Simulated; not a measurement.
# SiF6Hg2, a composed functional: a self-consistent calculation at fixed positions

Program: an electronic-structure code (development build), plane waves with its own PAW datasets. The cell is a known structure type with other elements put in, then strained and with its atoms displaced. It was generated, and needn't be a real material.

## Input

Lengths are in Å, energies in eV and positions fractional. Keys for the starting density, mixing and convergence are left out.

```yaml
crystal:
  lattice:
    - [6.382345, -0.144122, -0.316244]
    - [-3.315986, 5.607981, 0.18659]
    - [-0.26189, 0.027222, 5.497382]
  atoms:
    - { symbol: Si, position: [0.004928, 0.012228, 0.995148] }
    - { symbol: F, position: [0.139795, 0.837679, 0.240396] }
    - { symbol: F, position: [0.14895, 0.301819, 0.186663] }
    - { symbol: F, position: [0.734049, 0.867732, 0.207405] }
    - { symbol: F, position: [0.887863, 0.162204, 0.819064] }
    - { symbol: F, position: [0.262635, 0.124546, 0.829625] }
    - { symbol: F, position: [0.861454, 0.716258, 0.788513] }
    - { symbol: Hg, position: [0.344919, 0.657145, 0.267524] }
    - { symbol: Hg, position: [0.688412, 0.349673, 0.771539] }
kpoints:
  mp_grid: { grid: [4, 3, 4], shift: [0.5, 0.5, 0.5] }
magnetization:
  spin_polarized: false
scf:
  occupations: { method: fermi_dirac, width: 0.0101 }
  lower_state_search: "off"
hamiltonian:
  pseudopotentials: { kind: paw }
  xc: { exchange: { rpbe: 0.19, b88: 0.81 }, correlation: lyp }
basis:
  ecutwfc: 420
```

## Result

- Free energy: -33174.9060 eV per cell, -3686.1007 eV per atom (its zero depends on the PAW datasets)
- Energy extrapolated to zero smearing: -33174.9055 eV per cell
- Valence electrons: 86
- k-points at the start of the run: 24
- Spin: not polarised

Electrons near each atom are the smooth valence density's integral over a sphere (radii in Å: Si 1.40, F 0.96, Hg 1.40). The spheres may overlap, only waves up to 11 Å⁻¹ are summed, and the values aren't ionic charges.

| Atom | Electrons |
|---|---|
| Si 1 | 4.59 |
| F 2 | 6.64 |
| F 3 | 6.74 |
| F 4 | 6.68 |
| F 5 | 6.77 |
| F 6 | 6.74 |
| F 7 | 6.70 |
| Hg 8 | 18.54 |
| Hg 9 | 18.54 |

Long-wave Fourier components of the smooth valence density, as its integral over the cell times exp(-iG·r), in electrons:

| h k l | d, Å | Re | Im |
|---|---|---|---|
| 1 -1 0 | 5.620 | 0.17 | 1.60 |
| 0 1 0 | 5.532 | -4.46 | 0.65 |
| 0 0 1 | 5.478 | 14.8 | -0.81 |
| 1 0 0 | 5.408 | 2.54 | 0.56 |
| 1 -1 -1 | 4.109 | -27.5 | -0.15 |
| 1 0 -1 | 4.010 | 38.1 | -1.28 |
| 0 1 1 | 3.905 | 35.9 | -7.02 |
| 0 1 -1 | 3.879 | -26.3 | -6.25 |
| 1 -1 1 | 3.759 | 37.5 | -2.19 |
| 1 0 1 | 3.705 | -25.6 | 5.97 |
| 1 -2 0 | 3.253 | 17.2 | -1.85 |
| 2 -1 0 | 3.178 | 19.1 | -3.26 |
| 1 1 0 | 3.130 | 18.2 | -3.64 |
| 2 -1 -1 | 2.872 | -1.54 | -1.31 |

This state isn't known to be the ground state.
